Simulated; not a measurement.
# IrHgCl3, a composed functional: a self-consistent calculation at fixed positions

Program: an electronic-structure code (development build), plane waves with its own PAW datasets. The cell is a known structure type with other elements put in, then strained and with its atoms displaced. It was generated, and needn't be a real material.

## Input

Lengths are in Å, energies in eV and positions fractional. Keys for the starting density, mixing and convergence are left out.

```yaml
crystal:
  lattice:
    - [5.08864, -0.027196, -0.067834]
    - [-0.027196, 4.915514, 0.026382]
    - [-0.067834, 0.026382, 4.859108]
  atoms:
    - { symbol: Ir, position: [0.985829, 0.998524, 0.000802] }
    - { symbol: Hg, position: [0.489806, 0.511751, 0.503091] }
    - { symbol: Cl, position: [0.000788, 0.515826, 0.487766] }
    - { symbol: Cl, position: [0.500985, 0.009998, 0.49876] }
    - { symbol: Cl, position: [0.499325, 0.517637, 0.000349] }
kpoints:
  mp_grid: { grid: [4, 4, 4], shift: [0.0, 0.5, 0.0] }
magnetization:
  spin_polarized: false
scf:
  occupations: { method: fermi_dirac }
  lower_state_search: "off"
hamiltonian:
  pseudopotentials: { kind: paw }
  xc:
    exchange: { pbe: { weight: 1.0, kappa: 1.069, mu: 0.1224 } }
    correlation: lyp
basis:
  ecutwfc: 420
```

## Result

- Free energy: -28581.5328 eV per cell, -5716.3066 eV per atom (its zero depends on the PAW datasets)
- Energy extrapolated to zero smearing: -28581.3161 eV per cell
- Valence electrons: 58
- k-points at the start of the run: 32
- Spin: not polarised

Electrons near each atom are the smooth valence density's integral over a sphere (radii in Å: Ir 1.40, Hg 1.40, Cl 1.28). The spheres may overlap, only waves up to 11 Å⁻¹ are summed, and the values aren't ionic charges.

| Atom | Electrons |
|---|---|
| Ir 1 | 15.22 |
| Hg 2 | 18.73 |
| Cl 3 | 6.17 |
| Cl 4 | 6.23 |
| Cl 5 | 6.25 |

Long-wave Fourier components of the smooth valence density, as its integral over the cell times exp(-iG·r), in electrons:

| h k l | d, Å | Re | Im |
|---|---|---|---|
| 1 0 0 | 5.087 | -8.27 | 0.15 |
| 0 1 0 | 4.915 | -8.05 | 2.13 |
| 0 0 1 | 4.858 | -8.09 | -0.22 |
| 1 0 -1 | 3.562 | 21.0 | 2.51 |
| 1 -1 0 | 3.554 | 20.9 | 2.67 |
| 1 1 0 | 3.516 | 20.9 | 1.27 |
| 0 1 1 | 3.473 | 20.8 | -0.63 |
| 1 0 1 | 3.466 | 20.8 | 1.25 |
| 0 1 -1 | 3.437 | 20.6 | -0.56 |
| 1 -1 -1 | 2.905 | 7.53 | -0.48 |
| 1 1 -1 | 2.864 | 7.11 | -0.31 |
| 1 1 1 | 2.833 | 7.03 | 0.59 |
| 1 -1 1 | 2.832 | 7.07 | 0.40 |
| 2 0 0 | 2.543 | 26.7 | 2.81 |

This state isn't known to be the ground state.
